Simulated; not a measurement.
# P2C2, r2SCAN: a self-consistent calculation at fixed positions

Program: an electronic-structure code (development build), plane waves with its own PAW datasets. The cell is a known structure type with other elements put in, then strained and with its atoms displaced. It was generated, and needn't be a real material.

## Input

Lengths are in Å, energies in eV and positions fractional. Keys for the starting density, mixing and convergence are left out.

```yaml
crystal:
  lattice:
    - [3.058679, -5.0e-06, 0.025798]
    - [-1.529343, 2.67357, -0.003986]
    - [0.043051, 0.017175, 5.063845]
  atoms:
    - { symbol: P, position: [0.000333, 0.004535, 0.974704] }
    - { symbol: P, position: [0.960994, 0.982996, 0.493125] }
    - { symbol: C, position: [0.321373, 0.741552, 0.260813] }
    - { symbol: C, position: [0.788993, 0.472422, 0.747758] }
kpoints:
  mp_grid: { grid: [7, 7, 4], shift: [0.0, 0.5, 0.0] }
magnetization:
  spin_polarized: false
scf:
  occupations: { method: fermi_dirac }
  lower_state_search: "off"
hamiltonian:
  pseudopotentials: { kind: paw }
  xc: r2scan
basis:
  ecutwfc: 500
```

## Result

- Free energy: -2015.2521 eV per cell, -503.8130 eV per atom (its zero depends on the PAW datasets)
- Energy extrapolated to zero smearing: -2015.2399 eV per cell
- Valence electrons: 18
- k-points at the start of the run: 99
- Spin: not polarised

Electrons near each atom are the smooth valence density's integral over a sphere (radii in Å: P 1.39, C 1.06). The spheres may overlap, only waves up to 11 Å⁻¹ are summed, and the values aren't ionic charges.

| Atom | Electrons |
|---|---|
| P 1 | 4.97 |
| P 2 | 5.12 |
| C 3 | 3.71 |
| C 4 | 3.93 |

Long-wave Fourier components of the smooth valence density, as its integral over the cell times exp(-iG·r), in electrons:

| h k l | d, Å | Re | Im |
|---|---|---|---|
| 0 0 1 | 5.063 | -0.31 | 0.40 |
| 0 1 0 | 2.674 | 0.29 | 1.70 |
| 1 -1 0 | 2.655 | -0.14 | -0.66 |
| 1 0 0 | 2.655 | 2.06 | 0.39 |
| 0 0 2 | 2.532 | -1.68 | 0.63 |
| 0 1 1 | 2.371 | 1.97 | -1.75 |
| 1 0 1 | 2.369 | -3.14 | 1.10 |
| 1 -1 1 | 2.362 | 2.51 | 0.77 |
| 0 1 -1 | 2.358 | -1.90 | 1.29 |
| 1 -1 -1 | 2.340 | -2.26 | -0.98 |
| 1 0 -1 | 2.334 | 3.15 | -1.30 |
| 1 0 2 | 1.849 | 0.52 | -0.08 |
| 0 1 2 | 1.844 | 1.07 | -0.69 |
| 1 -1 2 | 1.843 | 1.31 | 0.41 |

This state isn't known to be the ground state.
